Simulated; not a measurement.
# K2Au4Sn4, a composed functional: a self-consistent calculation at fixed positions

Program: an electronic-structure code (development build), plane waves with its own PAW datasets. The cell is a slab in vacuum. It was generated, and needn't be a real material.

## Input

Lengths are in Å, energies in eV and positions fractional. Keys for the starting density, mixing and convergence are left out.

```yaml
crystal:
  lattice:
    - [11.326179, 0.0, 0.0]
    - [0.01205, -6.861848, 0.0]
    - [0.0, 0.0, 19.05573027]
  atoms:
    - { symbol: K, position: [0.74709, 0.620689, 0.55393995] }
    - { symbol: K, position: [0.271303, 0.16105, 0.55382121] }
    - { symbol: Au, position: [0.117884, 0.592595, 0.54743426] }
    - { symbol: Au, position: [0.885473, 0.138206, 0.5333976] }
    - { symbol: Au, position: [0.493116, 0.392528, 0.46169757] }
    - { symbol: Au, position: [0.522288, 0.83128, 0.4667085] }
    - { symbol: Sn, position: [0.376753, 0.606134, 0.5449692] }
    - { symbol: Sn, position: [0.609929, 0.167423, 0.54135077] }
    - { symbol: Sn, position: [0.002669, 0.375283, 0.46208404] }
    - { symbol: Sn, position: [0.996964, 0.875394, 0.44606005] }
kpoints:
  mp_grid: { grid: [2, 3, 1], shift: [0.5, 0.5, 0.0] }
magnetization:
  spin_polarized: false
scf:
  occupations: { method: fermi_dirac }
  lower_state_search: "off"
hamiltonian:
  pseudopotentials: { kind: paw }
  xc:
    exchange: { pbe: { weight: 1.0, kappa: 1.18, mu: 0.2044 } }
    correlation: pbesol
efield:
  axis: 3
  dipole_correction: true
basis:
  ecutwfc: 420
```

## Result

- Free energy: -79775.5930 eV per cell, -7977.5593 eV per atom (its zero depends on the PAW datasets)
- Energy extrapolated to zero smearing: -79775.4843 eV per cell
- Valence electrons: 150
- k-points at the start of the run: 3
- Spin: not polarised

Electrons near each atom are the smooth valence density's integral over a sphere (radii in Å: K 1.40, Au 1.40, Sn 1.40). The spheres may overlap, only waves up to 11 Å⁻¹ are summed, and the values aren't ionic charges.

| Atom | Electrons |
|---|---|
| K 1 | 7.81 |
| K 2 | 7.82 |
| Au 3 | 17.80 |
| Au 4 | 17.84 |
| Au 5 | 17.89 |
| Au 6 | 17.74 |
| Sn 7 | 12.24 |
| Sn 8 | 12.19 |
| Sn 9 | 12.27 |
| Sn 10 | 12.04 |

Long-wave Fourier components of the smooth valence density, as its integral over the cell times exp(-iG·r), in electrons:

| h k l | d, Å | Re | Im |
|---|---|---|---|
| 0 0 1 | 19.056 | -142 | 6.35 |
| 1 0 0 | 11.326 | -3.62 | 0.77 |
| 1 0 1 | 9.736 | 5.73 | 0.66 |
| 1 0 -1 | 9.736 | 2.05 | -2.81 |
| 0 0 2 | 9.528 | 121 | -11.4 |
| 1 0 2 | 7.291 | -7.85 | -1.86 |
| 1 0 -2 | 7.291 | -1.31 | 5.68 |
| 0 1 0 | 6.862 | -13.4 | -3.79 |
| 0 1 1 | 6.456 | 15.0 | 1.09 |
| 0 1 -1 | 6.456 | 10.2 | 6.88 |
| 0 0 3 | 6.352 | -90.9 | 14.4 |
| 1 1 0 | 5.873 | 16.8 | 16.3 |
| 1 -1 0 | 5.864 | -8.02 | 23.1 |
| 2 0 0 | 5.663 | 47.6 | -1.35 |

This state isn't known to be the ground state.
